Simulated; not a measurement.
# C4Au2P4H2, a composed functional: a self-consistent calculation at fixed positions

Program: an electronic-structure code (development build), plane waves with its own PAW datasets. The cell is a known structure type with other elements put in, at an estimated volume. It was generated, and needn't be a real material.

## Input

Lengths are in Å, energies in eV and positions fractional. Keys for the starting density, mixing and convergence are left out.

```yaml
crystal:
  lattice:
    - [0.0, 3.567771, 0.0]
    - [6.344466, -1.783885, 0.0]
    - [-0.859971, 1.783885, -6.335934]
  atoms:
    - { symbol: C, position: [0.13209, 0.95247, 0.68829] }
    - { symbol: C, position: [0.86791, 0.04753, 0.31171] }
    - { symbol: C, position: [0.17322, 0.61468, 0.26824] }
    - { symbol: C, position: [0.82678, 0.38532, 0.73176] }
    - { symbol: Au, position: [0.4117, 0.69816, 0.87476] }
    - { symbol: Au, position: [0.5883, 0.30184, 0.12524] }
    - { symbol: P, position: [0.1487, 0.2689, 0.9715] }
    - { symbol: P, position: [0.8513, 0.7311, 0.0285] }
    - { symbol: P, position: [0.5495, 0.646, 0.547] }
    - { symbol: P, position: [0.4505, 0.354, 0.453] }
    - { symbol: H, position: [0.277, 0.9241, 0.3701] }
    - { symbol: H, position: [0.723, 0.0759, 0.6299] }
kpoints:
  mp_grid: { grid: [5, 3, 3], shift: [0.0, 0.5, 0.5] }
magnetization:
  spin_polarized: false
scf:
  occupations: { method: methfessel_paxton, width: 0.0906 }
  lower_state_search: "off"
hamiltonian:
  pseudopotentials: { kind: paw }
  xc: { exchange: { b88: 0.35, slater: 0.65 }, correlation: lyp }
basis:
  ecutwfc: 420
```

## Result

- Free energy: -29691.9115 eV per cell, -2474.3260 eV per atom (its zero depends on the PAW datasets)
- Energy extrapolated to zero smearing: -29691.9105 eV per cell
- Valence electrons: 76
- k-points at the start of the run: 23
- Spin: not polarised

Electrons near each atom are the smooth valence density's integral over a sphere (radii in Å: C 1.06, Au 1.40, P 1.39, H 0.66). The spheres may overlap, only waves up to 11 Å⁻¹ are summed, and the values aren't ionic charges.

| Atom | Electrons |
|---|---|
| C 1 | 3.09 |
| C 2 | 3.09 |
| C 3 | 3.20 |
| C 4 | 3.20 |
| Au 5 | 18.86 |
| Au 6 | 18.86 |
| P 7 | 5.76 |
| P 8 | 5.76 |
| P 9 | 5.43 |
| P 10 | 5.43 |
| H 11 | 0.46 |
| H 12 | 0.46 |

Long-wave Fourier components of the smooth valence density, as its integral over the cell times exp(-iG·r), in electrons:

| h k l | d, Å | Re | Im |
|---|---|---|---|
| 0 0 1 | 6.336 | 19.2 | 0.00 |
| 0 1 0 | 6.287 | -13.4 | 0.00 |
| 0 1 -1 | 4.797 | 11.5 | 0.00 |
| 0 1 1 | 4.190 | -23.4 | 0.00 |
| 1 -1 1 | 3.344 | -17.7 | 0.00 |
| 1 0 0 | 3.344 | -17.7 | 0.00 |
| 1 0 1 | 3.283 | -2.51 | 0.00 |
| 1 -1 0 | 3.283 | -2.50 | 0.00 |
| 0 0 2 | 3.168 | -1.20 | 0.00 |
| 0 2 0 | 3.143 | -18.6 | 0.00 |
| 0 1 -2 | 2.996 | 17.7 | 0.00 |
| 0 2 -1 | 2.980 | -22.1 | 0.00 |
| 1 -1 2 | 2.713 | -16.1 | 0.00 |
| 1 0 -1 | 2.713 | -16.1 | 0.00 |

This state isn't known to be the ground state.
